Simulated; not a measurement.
# Cd2, PBE: a self-consistent calculation at fixed positions

Program: an electronic-structure code (development build), plane waves with its own PAW datasets. The system is an isolated atom, molecule or cluster in a periodic box.

## Input

Lengths are in Å, energies in eV and positions fractional. Keys for the starting density, mixing and convergence are left out.

```yaml
crystal:
  lattice:
    - [9.647471, 0.0, 0.0]
    - [0.0, 9.26526, 0.0]
    - [0.0, 0.0, 7.57619]
  atoms:
    - { symbol: Cd, position: [0.26576, 0.551375, 0.823689] }
    - { symbol: Cd, position: [0.289375, 0.270501, 0.054315] }
kpoints:
  mp_grid: { grid: [1, 1, 1], shift: [0.0, 0.0, 0.0] }
magnetization:
  spin_polarized: false
scf:
  occupations: { method: fermi_dirac }
  lower_state_search: "off"
hamiltonian:
  pseudopotentials: { kind: paw }
  xc: pbe
basis:
  ecutwfc: 420
```

## Result

- Free energy: -16507.4138 eV per cell, -8253.7069 eV per atom (its zero depends on the PAW datasets)
- Energy extrapolated to zero smearing: -16507.4138 eV per cell
- Valence electrons: 40
- k-points at the start of the run: 1
- Spin: not polarised

Electrons near each atom are the smooth valence density's integral over a sphere (radii in Å: Cd 1.40). The spheres may overlap, only waves up to 11 Å⁻¹ are summed, and the values aren't ionic charges.

| Atom | Electrons |
|---|---|
| Cd 1 | 18.62 |
| Cd 2 | 18.62 |

Long-wave Fourier components of the smooth valence density, as its integral over the cell times exp(-iG·r), in electrons:

| h k l | d, Å | Re | Im |
|---|---|---|---|
| 1 0 0 | 9.648 | -6.57 | -37.5 |
| 0 1 0 | 9.265 | -20.5 | -12.8 |
| 0 0 1 | 7.576 | 25.8 | 10.4 |
| 1 1 0 | 6.683 | -9.49 | 23.3 |
| 1 -1 0 | 6.683 | 14.0 | 15.6 |
| 1 0 1 | 5.958 | 5.18 | -24.3 |
| 1 0 -1 | 5.958 | -15.0 | -24.1 |
| 0 1 1 | 5.865 | -20.6 | -28.4 |
| 0 1 -1 | 5.865 | 1.30 | 0.23 |
| 1 1 1 | 5.012 | -23.7 | 24.5 |
| 1 1 -1 | 5.012 | 0.00 | 1.28 |
| 1 -1 1 | 5.012 | -1.29 | -3.55 |
| 1 -1 -1 | 5.012 | 29.9 | 14.6 |
| 2 0 0 | 4.824 | -31.4 | 11.3 |

This state isn't known to be the ground state.
